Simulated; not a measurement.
# RuCl2, PBE0: a self-consistent calculation at fixed positions

Program: an electronic-structure code (development build), plane waves with its own PAW datasets. The cell is a known structure type with other elements put in, then strained and with its atoms displaced. It was generated, and needn't be a real material.

## Input

Lengths are in Å, energies in eV and positions fractional. Keys for the starting density, mixing and convergence are left out.

```yaml
crystal:
  lattice:
    - [3.578738, 0.040667, 0.003213]
    - [-1.75415, 3.15056, -0.007617]
    - [-1.772396, 1.025325, 5.727726]
  atoms:
    - { symbol: Ru, position: [0.00472, 0.998028, 0.999284], spin: 2.0 }
    - { symbol: Cl, position: [0.596856, 0.421745, 0.767009], spin: 0.0 }
    - { symbol: Cl, position: [0.436137, 0.592525, 0.233349], spin: 0.0 }
kpoints:
  mp_grid: { grid: [4, 4, 2], shift: [0, 0, 0] }
magnetization:
  spin_polarized: true
scf:
  occupations: { method: fermi_dirac, width: 0.019 }
hamiltonian:
  pseudopotentials: { kind: paw }
  xc: pbe0
basis:
  ecutwfc: 420
```

## Result

The hybrid ran on the mesh above. Its free energy and density were then corrected to a 6×6×3 mesh, by adding the change that a PBE run showed between the two meshes.

- Free energy: -8042.0774 eV per cell, -2680.6925 eV per atom (its zero depends on the PAW datasets)
- Valence electrons: 30
- k-points at the start of the run: 20
- Spin: collinear, with every site's spin moment under 0.01 μB

Electrons near each atom are the smooth valence density's integral over a sphere (radii in Å: Ru 1.40, Cl 1.28). The spheres may overlap, only waves up to 11 Å⁻¹ are summed, and the values aren't ionic charges.

| Atom | Electrons |
|---|---|
| Ru 1 | 14.93 |
| Cl 2 | 6.28 |
| Cl 3 | 6.27 |

Long-wave Fourier components of the smooth valence density, as its integral over the cell times exp(-iG·r), in electrons:

| h k l | d, Å | Re | Im |
|---|---|---|---|
| 0 0 1 | 5.731 | 14.9 | 0.06 |
| 0 1 0 | 3.120 | 3.68 | 0.41 |
| 1 0 0 | 3.095 | 3.59 | 0.37 |
| 1 -1 -1 | 3.036 | 4.06 | -0.12 |
| 0 1 1 | 2.971 | 12.4 | 0.03 |
| 1 0 -1 | 2.955 | 12.1 | -0.59 |
| 1 -1 0 | 2.908 | 12.7 | -0.59 |
| 0 0 2 | 2.866 | 2.95 | 0.10 |
| 0 1 -1 | 2.556 | 5.00 | 0.21 |
| 1 0 1 | 2.539 | 5.12 | 0.12 |
| 1 -1 -2 | 2.503 | 4.53 | -0.21 |
| 0 1 2 | 2.326 | 11.3 | -0.03 |
| 1 0 -2 | 2.322 | 11.3 | -0.68 |
| 1 -1 1 | 2.301 | 10.9 | -0.49 |

This state isn't known to be the ground state.
